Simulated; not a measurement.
# Pb2Nb6, PBE: a self-consistent calculation at fixed positions

Program: an electronic-structure code (development build), plane waves with its own PAW datasets. The cell matches entry 1538631 of the Crystallography Open Database, at 1.028 times its volume per atom.

## Input

Lengths are in Å, energies in eV and positions fractional. Keys for the starting density, mixing and convergence are left out.

```yaml
crystal:
  lattice:
    - [5.382164, 0.0, 0.0]
    - [0.0, 5.382164, 0.0]
    - [0.0, 0.0, 5.382164]
  atoms:
    - { symbol: Pb, position: [0.0, 0.0, 0.0] }
    - { symbol: Pb, position: [0.5, 0.5, 0.5] }
    - { symbol: Nb, position: [0.25, 0.0, 0.5] }
    - { symbol: Nb, position: [0.5, 0.75, 0.0] }
    - { symbol: Nb, position: [0.75, 0.0, 0.5] }
    - { symbol: Nb, position: [0.5, 0.25, 0.0] }
    - { symbol: Nb, position: [0.0, 0.5, 0.75] }
    - { symbol: Nb, position: [0.0, 0.5, 0.25] }
kpoints:
  mp_grid: { grid: [4, 4, 4], shift: [0.5, 0.5, 0.5] }
magnetization:
  spin_polarized: false
scf:
  occupations: { method: fermi_dirac }
  lower_state_search: "off"
hamiltonian:
  pseudopotentials: { kind: paw }
  xc: pbe
basis:
  ecutwfc: 420
```

## Result

- Free energy: -51125.8211 eV per cell, -6390.7276 eV per atom (its zero depends on the PAW datasets)
- Energy extrapolated to zero smearing: -51125.6527 eV per cell
- Valence electrons: 106
- k-points at the start of the run: 4
- Spin: not polarised

Electrons near each atom are the smooth valence density's integral over a sphere (radii in Å: Pb 1.40, Nb 1.40). The spheres may overlap, only waves up to 11 Å⁻¹ are summed, and the values aren't ionic charges.

| Atom | Electrons |
|---|---|
| Pb 1 | 12.37 |
| Pb 2 | 12.37 |
| Nb 3 | 11.37 |
| Nb 4 | 11.37 |
| Nb 5 | 11.37 |
| Nb 6 | 11.37 |
| Nb 7 | 11.37 |
| Nb 8 | 11.37 |

Long-wave Fourier components of the smooth valence density, as its integral over the cell times exp(-iG·r), in electrons:

| h k l | d, Å | Re | Im |
|---|---|---|---|
| 0 1 1 | 3.806 | 1.45 | 0.00 |
| 0 1 -1 | 3.806 | 1.45 | 0.00 |
| 1 0 1 | 3.806 | 1.45 | 0.00 |
| 1 0 -1 | 3.806 | 1.45 | 0.00 |
| 1 1 0 | 3.806 | 1.45 | 0.00 |
| 1 -1 0 | 3.806 | 1.45 | 0.00 |
| 0 0 2 | 2.691 | 25.2 | 0.00 |
| 0 2 0 | 2.691 | 25.2 | 0.00 |
| 2 0 0 | 2.691 | 25.2 | 0.00 |
| 0 1 2 | 2.407 | 20.1 | 0.00 |
| 0 1 -2 | 2.407 | 20.1 | 0.00 |
| 0 2 1 | 2.407 | -20.1 | 0.00 |
| 0 2 -1 | 2.407 | -20.1 | 0.00 |
| 1 0 2 | 2.407 | -20.1 | 0.00 |

This state isn't known to be the ground state.
